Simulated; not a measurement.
# SrO2Ru, CAM-B3LYP: a self-consistent calculation at fixed positions

Program: an electronic-structure code (development build), plane waves with its own PAW datasets. The cell is a known structure type with other elements put in, at an estimated volume. It was generated, and needn't be a real material.

## Input

Lengths are in Å, energies in eV and positions fractional. Keys for the starting density, mixing and convergence are left out.

```yaml
crystal:
  lattice:
    - [4.090553, 0.0, 0.0]
    - [0.0, 4.090553, 0.0]
    - [0.0, 0.0, 3.423052]
  atoms:
    - { symbol: Sr, position: [0.5, 0.5, 0.5] }
    - { symbol: O, position: [0.5, 0.0, 0.0] }
    - { symbol: O, position: [0.0, 0.5, 0.0] }
    - { symbol: Ru, position: [0.0, 0.0, 0.0], spin: 2.0 }
kpoints:
  mp_grid: { grid: [5, 5, 5], shift: [0, 0, 0] }
magnetization:
  spin_polarized: true
scf:
  occupations: { method: fermi_dirac }
hamiltonian:
  pseudopotentials: { kind: paw }
  xc: cam_b3lyp
basis:
  ecutwfc: 420
```

## Result

- Free energy: -10594.3960 eV per cell, -2648.5990 eV per atom (its zero depends on the PAW datasets)
- Energy extrapolated to zero smearing: -10594.3960 eV per cell
- Valence electrons: 38
- k-points at the start of the run: 18
- Spin: collinear
- Total spin moment of the cell: about 2.0 μB

Electrons near each atom are the smooth valence density's integral over a sphere (radii in Å: Sr 1.40, O 0.95, Ru 1.40). The spheres may overlap, only waves up to 11 Å⁻¹ are summed, and the values aren't ionic charges. The spin moments are the program's own, from other spheres that don't overlap.

| Atom | Electrons | Spin moment, μB |
|---|---|---|
| Sr 1 | 8.06 | 0.00 |
| O 2 | 5.75 | 0.12 |
| O 3 | 5.75 | 0.12 |
| Ru 4 | 15.17 | 1.30 |

Long-wave Fourier components of the smooth valence density, as its integral over the cell times exp(-iG·r), in electrons:

| h k l | d, Å | Re | Im |
|---|---|---|---|
| 0 1 0 | 4.091 | 5.66 | 0.00 |
| 1 0 0 | 4.091 | 5.66 | 0.00 |
| 0 0 1 | 3.423 | 14.9 | 0.00 |
| 1 1 0 | 2.893 | 5.02 | 0.00 |
| 1 -1 0 | 2.893 | 4.82 | 0.00 |
| 0 1 1 | 2.625 | 12.2 | 0.00 |
| 0 1 -1 | 2.625 | 12.2 | 0.00 |
| 1 0 1 | 2.625 | 12.2 | 0.00 |
| 1 0 -1 | 2.625 | 12.2 | 0.00 |
| 1 1 1 | 2.209 | -3.10 | 0.00 |
| 1 1 -1 | 2.209 | -3.10 | 0.00 |
| 1 -1 1 | 2.209 | -3.06 | 0.00 |
| 1 -1 -1 | 2.209 | -3.06 | 0.00 |
| 0 2 0 | 2.045 | 15.0 | 0.00 |

This state isn't known to be the ground state.
